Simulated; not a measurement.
# S8Sc4Mn2, PBEsol: a self-consistent calculation at fixed positions

Program: an electronic-structure code (development build), plane waves with its own PAW datasets. The cell matches entry 1532031 of the Crystallography Open Database, at 0.966 times its volume per atom.

## Input

Lengths are in Å, energies in eV and positions fractional. Keys for the starting density, mixing and convergence are left out.

```yaml
crystal:
  lattice:
    - [0.0, 5.24239409, 5.24239409]
    - [5.24239409, 0.0, 5.24239409]
    - [5.24239409, 5.24239409, 0.0]
  atoms:
    - { symbol: S, position: [0.25737, 0.25737, 0.25737] }
    - { symbol: S, position: [0.27211, 0.74263, 0.74263] }
    - { symbol: S, position: [0.25737, 0.25737, 0.72789] }
    - { symbol: S, position: [0.74263, 0.27211, 0.74263] }
    - { symbol: S, position: [0.72789, 0.25737, 0.25737] }
    - { symbol: S, position: [0.74263, 0.74263, 0.74263] }
    - { symbol: S, position: [0.25737, 0.72789, 0.25737] }
    - { symbol: S, position: [0.74263, 0.74263, 0.27211] }
    - { symbol: Sc, position: [0.5, 0.5, 0.5] }
    - { symbol: Sc, position: [0.0, 0.5, 0.5] }
    - { symbol: Sc, position: [0.5, 0.5, 0.0] }
    - { symbol: Sc, position: [0.5, 0.0, 0.5] }
    - { symbol: Mn, position: [0.125, 0.125, 0.125] }
    - { symbol: Mn, position: [0.875, 0.875, 0.875] }
kpoints:
  mp_grid: { grid: [3, 3, 3], shift: [0.0, 0.0, 0.0] }
magnetization:
  spin_polarized: false
scf:
  occupations: { method: fermi_dirac, width: 0.0751 }
  lower_state_search: "off"
hamiltonian:
  pseudopotentials: { kind: paw }
  xc: pbesol
basis:
  ecutwfc: 420
```

## Result

- Free energy: -23278.4149 eV per cell, -1662.7439 eV per atom (its zero depends on the PAW datasets)
- Energy extrapolated to zero smearing: -23278.1905 eV per cell
- Valence electrons: 122
- k-points at the start of the run: 4
- Spin: not polarised

Electrons near each atom are the smooth valence density's integral over a sphere (radii in Å: S 1.32, Sc 1.40, Mn 1.40). The spheres may overlap, only waves up to 11 Å⁻¹ are summed, and the values aren't ionic charges.

| Atom | Electrons |
|---|---|
| S 1 | 5.41 |
| S 2 | 5.41 |
| S 3 | 5.41 |
| S 4 | 5.41 |
| S 5 | 5.41 |
| S 6 | 5.41 |
| S 7 | 5.41 |
| S 8 | 5.41 |
| Sc 9 | 9.69 |
| Sc 10 | 9.69 |
| Sc 11 | 9.69 |
| Sc 12 | 9.69 |
| Mn 13 | 14.23 |
| Mn 14 | 14.23 |

Long-wave Fourier components of the smooth valence density, as its integral over the cell times exp(-iG·r), in electrons:

| h k l | d, Å | Re | Im |
|---|---|---|---|
| 0 0 1 | 6.053 | -2.22 | 0.00 |
| 0 1 0 | 6.053 | -2.22 | 0.00 |
| 1 0 0 | 6.053 | -2.22 | 0.00 |
| 1 1 1 | 6.053 | 2.22 | 0.00 |
| 0 1 -1 | 3.707 | 23.2 | 0.00 |
| 1 0 -1 | 3.707 | 23.2 | 0.00 |
| 1 1 2 | 3.707 | -23.2 | 0.00 |
| 1 2 1 | 3.707 | -23.2 | 0.00 |
| 1 -1 0 | 3.707 | 23.2 | 0.00 |
| 2 1 1 | 3.707 | -23.2 | 0.00 |
| 0 1 2 | 3.161 | -27.6 | 0.00 |
| 0 2 1 | 3.161 | -27.6 | 0.00 |
| 1 0 2 | 3.161 | -27.6 | 0.00 |
| 1 1 -1 | 3.161 | 27.6 | 0.00 |

This state isn't known to be the ground state.
